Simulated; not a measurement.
# PrSi2Au2, PBE: a self-consistent calculation at fixed positions

Program: an electronic-structure code (development build), plane waves with its own PAW datasets. The cell is strained, with displaced atoms. It was generated, and needn't be a real material.

## Input

Lengths are in Å, energies in eV and positions fractional. Keys for the starting density, mixing and convergence are left out.

```yaml
crystal:
  lattice:
    - [-0.030325, 4.285409, 0.004274]
    - [4.207848, -0.030325, 0.075392]
    - [1.999493, 2.122482, -5.213989]
  atoms:
    - { symbol: Pr, position: [0.032505, 0.011585, 0.977224], spin: 2.0 }
    - { symbol: Si, position: [0.358331, 0.379921, 0.268529], spin: 0.0 }
    - { symbol: Si, position: [0.605395, 0.618138, 0.756702], spin: 0.0 }
    - { symbol: Au, position: [0.716684, 0.253058, 0.515085], spin: 0.0 }
    - { symbol: Au, position: [0.276099, 0.738906, 0.517122], spin: 0.0 }
kpoints:
  mp_grid: { grid: [5, 5, 4], shift: [0.0, 0.5, 0.5] }
magnetization:
  spin_polarized: true
scf:
  occupations: { method: cold, width: 0.0446 }
hamiltonian:
  pseudopotentials: { kind: paw }
  xc: pbe
basis:
  ecutwfc: 420
```

## Result

- Free energy: -34506.8206 eV per cell, -6901.3641 eV per atom (its zero depends on the PAW datasets)
- Energy extrapolated to zero smearing: -34506.8209 eV per cell
- Valence electrons: 59
- k-points at the start of the run: 50
- Spin: collinear
- Total spin moment of the cell: about 2.1 μB

Electrons near each atom are the smooth valence density's integral over a sphere (radii in Å: Pr 1.40, Si 1.40, Au 1.40). The spheres may overlap, only waves up to 11 Å⁻¹ are summed, and the values aren't ionic charges. The spin moments are the program's own, from other spheres that don't overlap.

| Atom | Electrons | Spin moment, μB |
|---|---|---|
| Pr 1 | 10.43 | 2.08 |
| Si 2 | 3.58 | -0.01 |
| Si 3 | 3.75 | -0.01 |
| Au 4 | 18.19 | -0.01 |
| Au 5 | 18.21 | -0.01 |

Long-wave Fourier components of the smooth valence density, as its integral over the cell times exp(-iG·r), in electrons:

| h k l | d, Å | Re | Im |
|---|---|---|---|
| 0 0 1 | 5.251 | -22.6 | 4.64 |
| 1 0 0 | 3.971 | -0.45 | -2.04 |
| 1 0 1 | 3.964 | 10.6 | -1.01 |
| 0 1 0 | 3.952 | 3.60 | -0.62 |
| 0 1 1 | 3.858 | 6.16 | 0.64 |
| 1 -1 0 | 3.023 | -15.2 | -0.43 |
| 1 1 1 | 2.980 | -15.5 | 0.59 |
| 0 1 -1 | 2.738 | 6.95 | -0.82 |
| 1 0 -1 | 2.714 | 9.35 | -0.96 |
| 1 0 2 | 2.708 | 1.78 | 1.11 |
| 1 -1 1 | 2.647 | 24.6 | -2.03 |
| 0 1 2 | 2.646 | 4.85 | 0.94 |
| 0 0 2 | 2.626 | 23.0 | -2.60 |
| 1 1 0 | 2.622 | 24.6 | -0.26 |

This state isn't known to be the ground state. An open f shell has many self-consistent states, and a run often ends in a higher one.
